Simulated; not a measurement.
# Ag4I4, PBE: a self-consistent calculation at fixed positions

Program: an electronic-structure code (development build), plane waves with its own PAW datasets. The cell matches entry 2105342 of the Crystallography Open Database, at 1.022 times its volume per atom.

## Input

Lengths are in Å, energies in eV and positions fractional. Keys for the starting density, mixing and convergence are left out.

```yaml
crystal:
  lattice:
    - [4.631655, 0.0, 0.0]
    - [-2.315827, 4.011132, 0.0]
    - [0.0, 0.0, 15.139332]
  atoms:
    - { symbol: Ag, position: [0.0, 0.0, 0.25] }
    - { symbol: Ag, position: [0.0, 0.0, 0.75] }
    - { symbol: Ag, position: [0.3333, 0.6667, 0.0] }
    - { symbol: Ag, position: [0.6666, 0.3333, 0.5] }
    - { symbol: I, position: [0.3333, 0.6667, 0.8116] }
    - { symbol: I, position: [0.6666, 0.3333, 0.3116] }
    - { symbol: I, position: [0.0, 0.0, 0.4384] }
    - { symbol: I, position: [0.0, 0.0, 0.9384] }
kpoints:
  mp_grid: { grid: [5, 5, 2], shift: [0.0, 0.0, 0.5] }
magnetization:
  spin_polarized: false
scf:
  occupations: { method: fermi_dirac }
  lower_state_search: "off"
hamiltonian:
  pseudopotentials: { kind: paw }
  xc: pbe
basis:
  ecutwfc: 420
```

## Result

- Free energy: -60411.3981 eV per cell, -7551.4248 eV per atom (its zero depends on the PAW datasets)
- Energy extrapolated to zero smearing: -60411.3971 eV per cell
- Valence electrons: 144
- k-points at the start of the run: 15
- Spin: not polarised

Electrons near each atom are the smooth valence density's integral over a sphere (radii in Å: Ag 1.40, I 1.40). The spheres may overlap, only waves up to 11 Å⁻¹ are summed, and the values aren't ionic charges.

| Atom | Electrons |
|---|---|
| Ag 1 | 17.98 |
| Ag 2 | 17.98 |
| Ag 3 | 17.98 |
| Ag 4 | 17.98 |
| I 5 | 15.17 |
| I 6 | 15.17 |
| I 7 | 15.17 |
| I 8 | 15.17 |

Long-wave Fourier components of the smooth valence density, as its integral over the cell times exp(-iG·r), in electrons:

| h k l | d, Å | Re | Im |
|---|---|---|---|
| 0 0 2 | 7.570 | 0.00 | 43.2 |
| 0 1 0 | 4.011 | 27.3 | 0.00 |
| 1 0 0 | 4.011 | 27.3 | -0.01 |
| 1 -1 0 | 4.011 | 27.3 | -0.01 |
| 0 1 1 | 3.877 | -19.6 | 33.3 |
| 0 1 -1 | 3.877 | 19.6 | 33.3 |
| 1 0 1 | 3.877 | 19.6 | -33.3 |
| 1 0 -1 | 3.877 | -19.6 | -33.3 |
| 1 -1 1 | 3.877 | -19.6 | 33.3 |
| 1 -1 -1 | 3.877 | 19.6 | 33.3 |
| 0 0 4 | 3.785 | 59.5 | -0.01 |
| 0 1 2 | 3.544 | -17.4 | 8.05 |
| 0 1 -2 | 3.544 | -17.4 | -8.05 |
| 1 0 2 | 3.544 | -17.4 | 8.05 |

This state isn't known to be the ground state.
